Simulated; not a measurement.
# C8I6Ir2, PBE: a self-consistent calculation at fixed positions

Program: an electronic-structure code (development build), plane waves with its own PAW datasets. The cell is a known structure type with other elements put in, at an estimated volume. It was generated, and needn't be a real material.

## Input

Lengths are in Å, energies in eV and positions fractional. Keys for the starting density, mixing and convergence are left out.

```yaml
crystal:
  lattice:
    - [6.777663, 0.0, 0.0]
    - [3.388832, -7.408152, 0.0]
    - [1.794079, 0.0, -6.535647]
  atoms:
    - { symbol: C, position: [0.2901, 0.2582, 0.9187] }
    - { symbol: C, position: [0.4517, 0.2582, 0.0813] }
    - { symbol: C, position: [0.7099, 0.7418, 0.0813] }
    - { symbol: C, position: [0.5483, 0.7418, 0.9187] }
    - { symbol: C, position: [0.0466, 0.7438, 0.4184] }
    - { symbol: C, position: [0.2096, 0.7438, 0.5816] }
    - { symbol: C, position: [0.9534, 0.2562, 0.5816] }
    - { symbol: C, position: [0.7904, 0.2562, 0.4184] }
    - { symbol: I, position: [0.18953, 0.62094, 0.0] }
    - { symbol: I, position: [0.81047, 0.37906, 0.0] }
    - { symbol: I, position: [0.30846, 0.38308, 0.5] }
    - { symbol: I, position: [0.69154, 0.61692, 0.5] }
    - { symbol: I, position: [0.761, 0.0, 0.7621] }
    - { symbol: I, position: [0.239, 0.0, 0.2379] }
    - { symbol: Ir, position: [0.27099, 0.0, 0.72876] }
    - { symbol: Ir, position: [0.72901, 0.0, 0.27124] }
kpoints:
  mp_grid: { grid: [3, 3, 3], shift: [0.0, 0.5, 0.5] }
magnetization:
  spin_polarized: false
scf:
  occupations: { method: fermi_dirac }
  lower_state_search: "off"
hamiltonian:
  pseudopotentials: { kind: paw }
  xc: pbe
basis:
  ecutwfc: 420
```

## Result

- Free energy: -70913.4311 eV per cell, -4432.0894 eV per atom (its zero depends on the PAW datasets)
- Energy extrapolated to zero smearing: -70913.1747 eV per cell
- Valence electrons: 168
- k-points at the start of the run: 10
- Spin: not polarised

Electrons near each atom are the smooth valence density's integral over a sphere (radii in Å: C 1.06, I 1.40, Ir 1.40). The spheres may overlap, only waves up to 11 Å⁻¹ are summed, and the values aren't ionic charges.

| Atom | Electrons |
|---|---|
| C 1 | 3.23 |
| C 2 | 3.23 |
| C 3 | 3.23 |
| C 4 | 3.23 |
| C 5 | 3.23 |
| C 6 | 3.23 |
| C 7 | 3.23 |
| C 8 | 3.23 |
| I 9 | 14.88 |
| I 10 | 14.88 |
| I 11 | 14.87 |
| I 12 | 14.87 |
| I 13 | 14.83 |
| I 14 | 14.83 |
| Ir 15 | 15.37 |
| Ir 16 | 15.37 |

Long-wave Fourier components of the smooth valence density, as its integral over the cell times exp(-iG·r), in electrons:

| h k l | d, Å | Re | Im |
|---|---|---|---|
| 0 1 0 | 7.408 | 15.1 | 0.00 |
| 0 0 1 | 6.536 | -1.71 | 0.00 |
| 1 0 0 | 5.980 | -1.47 | 0.00 |
| 1 1 0 | 5.980 | -1.47 | 0.00 |
| 1 0 1 | 5.065 | 11.5 | 0.00 |
| 1 1 1 | 5.065 | 11.5 | 0.00 |
| 0 1 1 | 4.901 | -1.27 | 0.00 |
| 0 1 -1 | 4.901 | -1.27 | 0.00 |
| 1 0 -1 | 3.960 | 2.95 | 0.00 |
| 1 1 -1 | 3.960 | 2.95 | 0.00 |
| 1 2 0 | 3.940 | -1.82 | 0.00 |
| 1 -1 0 | 3.940 | -1.82 | 0.00 |
| 0 2 0 | 3.704 | 29.1 | 0.00 |
| 1 -1 1 | 3.641 | -33.3 | 0.00 |

This state isn't known to be the ground state.
